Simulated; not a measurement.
# V2F6, PBE +U: a self-consistent calculation at fixed positions

Program: an electronic-structure code (development build), plane waves with its own PAW datasets. The cell is a known structure type with other elements put in, at an estimated volume. It was generated, and needn't be a real material.

## Input

Lengths are in Å, energies in eV and positions fractional. Keys for the starting density, mixing and convergence are left out.

```yaml
crystal:
  lattice:
    - [3.88235674, 0.0, 0.0]
    - [0.0, 3.88235674, 0.0]
    - [0.0, 0.0, 7.76471348]
  symmetry: { detect: false, time_reversal: true }
  atoms:
    - { symbol: V, position: [0.0, 0.0, 0.0], spin: 2.0 }
    - { symbol: V, position: [0.0, 0.0, 0.5], spin: 2.0 }
    - { symbol: F, position: [0.5, 0.0, 0.0] }
    - { symbol: F, position: [0.5, 0.0, 0.5] }
    - { symbol: F, position: [0.0, 0.5, 0.0] }
    - { symbol: F, position: [0.0, 0.5, 0.5] }
    - { symbol: F, position: [0.0, 0.0, 0.25] }
    - { symbol: F, position: [0.0, 0.0, 0.75] }
kpoints:
  mp_grid: { grid: [5, 5, 3], shift: [0.5, 0.5, 0.0] }
magnetization:
  spin_polarized: true
scf:
  occupations: { method: gaussian, width: 0.0282 }
hamiltonian:
  pseudopotentials: { kind: paw }
  xc: pbe
  hubbard:
    projectors: all-electron-ortho-atomic
    sites: [{ species: V, l: d, u_eff: 2.64 }]
basis:
  ecutwfc: 420
```

## Result

- Free energy: -10678.3770 eV per cell, -1334.7971 eV per atom (its zero depends on the PAW datasets)
- Energy extrapolated to zero smearing: -10678.3770 eV per cell
- Valence electrons: 68
- k-points at the start of the run: 38
- Spin: collinear
- Total spin moment of the cell: about 4.0 μB

Electrons near each atom are the smooth valence density's integral over a sphere (radii in Å: V 1.40, F 0.96). The spheres may overlap, only waves up to 11 Å⁻¹ are summed, and the values aren't ionic charges. The spin moments are the program's own, from other spheres that don't overlap.

| Atom | Electrons | Spin moment, μB |
|---|---|---|
| V 1 | 12.78 | 1.53 |
| V 2 | 12.78 | 1.53 |
| F 3 | 6.77 | 0.02 |
| F 4 | 6.77 | 0.02 |
| F 5 | 6.77 | 0.02 |
| F 6 | 6.77 | 0.02 |
| F 7 | 6.76 | 0.01 |
| F 8 | 6.76 | 0.01 |

Long-wave Fourier components of the smooth valence density, as the integral over the cell of the density times exp(-iG·r), in electrons:

| h k l | d, Å | Re | Im |
|---|---|---|---|
| 0 0 2 | 3.882 | 31.0 | 0.00 |
| 0 1 0 | 3.882 | 31.0 | 0.00 |
| 1 0 0 | 3.882 | 30.9 | 0.00 |
| 1 0 1 | 3.473 | 0.05 | 0.00 |
| 1 0 -1 | 3.473 | -0.05 | 0.00 |
| 0 1 2 | 2.745 | 4.97 | 0.00 |
| 0 1 -2 | 2.745 | 4.78 | 0.00 |
| 1 0 2 | 2.745 | 4.87 | 0.00 |
| 1 0 -2 | 2.745 | 4.87 | 0.00 |
| 1 1 0 | 2.745 | 4.85 | 0.00 |
| 1 -1 0 | 2.745 | 4.85 | 0.00 |
| 1 1 1 | 2.588 | 0.11 | 0.00 |
| 1 1 -1 | 2.588 | 0.08 | 0.00 |
| 1 -1 1 | 2.588 | -0.08 | 0.00 |

This state isn't known to be the ground state.
